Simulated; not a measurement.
# NIH4Sr2O3, a composed functional: a self-consistent calculation at fixed positions

Program: an electronic-structure code (development build), plane waves with its own PAW datasets. The cell is a stack of two films. It was generated, and needn't be a real material.

## Input

Lengths are in Å, energies in eV and positions fractional. Keys for the starting density, mixing and convergence are left out.

```yaml
crystal:
  lattice:
    - [4.178382, 0.022169, 0.016324]
    - [0.022169, 4.19197, -0.039564]
    - [0.035109, -0.085092, 9.118087]
  atoms:
    - { symbol: "N", position: [0.325541, 0.881683, 0.295861] }
    - { symbol: I, position: [0.825255, 0.371488, 0.081393] }
    - { symbol: H, position: [0.464566, 0.034135, 0.359319] }
    - { symbol: H, position: [0.170238, 0.011164, 0.234535] }
    - { symbol: H, position: [0.473344, 0.734302, 0.228164] }
    - { symbol: H, position: [0.177768, 0.713859, 0.364213] }
    - { symbol: Sr, position: [0.470348, 0.645024, 0.619898] }
    - { symbol: Sr, position: [0.977752, 0.13799, 0.867543] }
    - { symbol: O, position: [0.988057, 0.132108, 0.623543] }
    - { symbol: O, position: [0.491489, 0.129988, 0.862201] }
    - { symbol: O, position: [0.000759, 0.625789, 0.863191] }
kpoints:
  mp_grid: { grid: [4, 4, 2], shift: [0.5, 0.0, 0.0] }
magnetization:
  spin_polarized: false
scf:
  occupations: { method: fermi_dirac }
  lower_state_search: "off"
hamiltonian:
  pseudopotentials: { kind: paw }
  xc: { exchange: r2scan, correlation: pbesol }
basis:
  ecutwfc: 500
```

## Result

- Free energy: -16816.0032 eV per cell, -1528.7276 eV per atom (its zero depends on the PAW datasets)
- Energy extrapolated to zero smearing: -16815.9134 eV per cell
- Valence electrons: 64
- k-points at the start of the run: 16
- Spin: not polarised

Electrons near each atom are the smooth valence density's integral over a sphere (radii in Å: N 1.02, I 1.40, H 0.66, Sr 1.40, O 0.95). The spheres may overlap, only waves up to 11 Å⁻¹ are summed, and the values aren't ionic charges.

| Atom | Electrons |
|---|---|
| N 1 | 5.55 |
| I 2 | 15.38 |
| H 3 | 0.91 |
| H 4 | 0.94 |
| H 5 | 0.87 |
| H 6 | 0.76 |
| Sr 7 | 7.90 |
| Sr 8 | 9.20 |
| O 9 | 5.54 |
| O 10 | 5.63 |
| O 11 | 5.65 |

Long-wave Fourier components of the smooth valence density, as its integral over the cell times exp(-iG·r), in electrons:

| h k l | d, Å | Re | Im |
|---|---|---|---|
| 0 0 1 | 9.117 | 14.7 | 10.4 |
| 0 0 2 | 4.558 | -0.15 | -2.79 |
| 0 1 0 | 4.191 | -0.70 | -9.42 |
| 1 0 0 | 4.178 | 8.89 | 6.05 |
| 0 1 -1 | 3.836 | -8.00 | -15.6 |
| 1 0 1 | 3.810 | 10.6 | 15.2 |
| 1 0 -1 | 3.787 | 8.89 | 7.93 |
| 0 1 1 | 3.781 | -3.56 | -8.96 |
| 0 1 -2 | 3.115 | -2.86 | -16.7 |
| 1 0 2 | 3.092 | 12.8 | 7.61 |
| 1 0 -2 | 3.068 | -5.61 | 8.21 |
| 0 1 2 | 3.057 | -10.7 | 4.75 |
| 0 0 3 | 3.039 | -2.08 | 7.30 |
| 1 1 0 | 2.975 | 8.27 | -16.4 |

This state isn't known to be the ground state.
